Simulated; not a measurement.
# ReCaBa2O6, LDA +U with spin-orbit coupling: a self-consistent calculation at fixed positions

Program: an electronic-structure code (development build), plane waves with its own PAW datasets. The cell is a known structure type with other elements put in, at an estimated volume. It was generated, and needn't be a real material.

## Input

Lengths are in Å, energies in eV and positions fractional. Keys for the starting density, mixing and convergence are left out.

```yaml
crystal:
  lattice:
    - [0.0, 4.2023759, 4.2023759]
    - [4.2023759, 0.0, 4.2023759]
    - [4.2023759, 4.2023759, 0.0]
  atoms:
    - { symbol: Re, position: [0.0, 0.0, 0.0] }
    - { symbol: Ca, position: [0.5, 0.5, 0.5] }
    - { symbol: Ba, position: [0.25, 0.25, 0.25] }
    - { symbol: Ba, position: [0.75, 0.75, 0.75] }
    - { symbol: O, position: [0.771275114, 0.228724886, 0.228724886] }
    - { symbol: O, position: [0.228724886, 0.771275114, 0.771275114] }
    - { symbol: O, position: [0.228724886, 0.771275114, 0.228724886] }
    - { symbol: O, position: [0.771275114, 0.228724886, 0.771275114] }
    - { symbol: O, position: [0.228724886, 0.228724886, 0.771275114] }
    - { symbol: O, position: [0.771275114, 0.771275114, 0.228724886] }
kpoints:
  mp_grid: { grid: [4, 4, 4], shift: [0.0, 0.0, 0.0] }
magnetization:
  noncollinear: true
  spin_orbit: true
scf:
  occupations: { method: fermi_dirac, width: 0.015 }
hamiltonian:
  pseudopotentials: { kind: paw_fr }
  xc: lda
  hubbard:
    projectors: all-electron-ortho-atomic
    sites: [{ species: Re, l: d, u: 3.77, j: 0.88 }]
basis:
  ecutwfc: 420
```

## Result

- Free energy: -27313.9162 eV per cell, -2731.3916 eV per atom (its zero depends on the PAW datasets)
- Energy extrapolated to zero smearing: -27313.9133 eV per cell
- Valence electrons: 81
- k-points at the start of the run: 8
- Spin: spinor wavefunctions, with every site's spin moment under 0.01 μB

Electrons near each atom are the smooth valence density's integral over a sphere (radii in Å: Re 1.40, Ca 1.40, Ba 1.40, O 0.95). The spheres may overlap, only waves up to 11 Å⁻¹ are summed, and the values aren't ionic charges.

| Atom | Electrons |
|---|---|
| Re 1 | 14.70 |
| Ca 2 | 8.82 |
| Ba 3 | 7.33 |
| Ba 4 | 7.33 |
| O 5 | 5.68 |
| O 6 | 5.68 |
| O 7 | 5.68 |
| O 8 | 5.68 |
| O 9 | 5.68 |
| O 10 | 5.68 |

Eigenvalues of the Hubbard occupation matrices (spin and orbital together):

- Re 1 5d: 0.40 0.40 0.42 0.42 0.42 0.42 0.57 0.57 0.57 0.57

Long-wave Fourier components of the smooth valence density, as the integral over the cell of the density times exp(-iG·r), in electrons:

| h k l | d, Å | Re | Im |
|---|---|---|---|
| 0 0 1 | 4.853 | 8.03 | 0.00 |
| 0 1 0 | 4.853 | 8.03 | 0.00 |
| 1 0 0 | 4.853 | 8.03 | 0.00 |
| 1 1 1 | 4.853 | 8.03 | 0.00 |
| 0 1 1 | 4.202 | 17.5 | 0.00 |
| 1 0 1 | 4.202 | 17.5 | 0.00 |
| 1 1 0 | 4.202 | 17.5 | 0.00 |
| 0 1 -1 | 2.971 | 11.9 | 0.00 |
| 1 0 -1 | 2.971 | 11.9 | 0.00 |
| 1 1 2 | 2.971 | 11.9 | 0.00 |
| 1 2 1 | 2.971 | 11.9 | 0.00 |
| 1 -1 0 | 2.971 | 11.9 | 0.00 |
| 2 1 1 | 2.971 | 11.9 | 0.00 |
| 0 1 2 | 2.534 | 0.73 | 0.00 |

A later search on this cell and these settings reached a state 21 meV per atom lower, so the state above isn't the ground state.
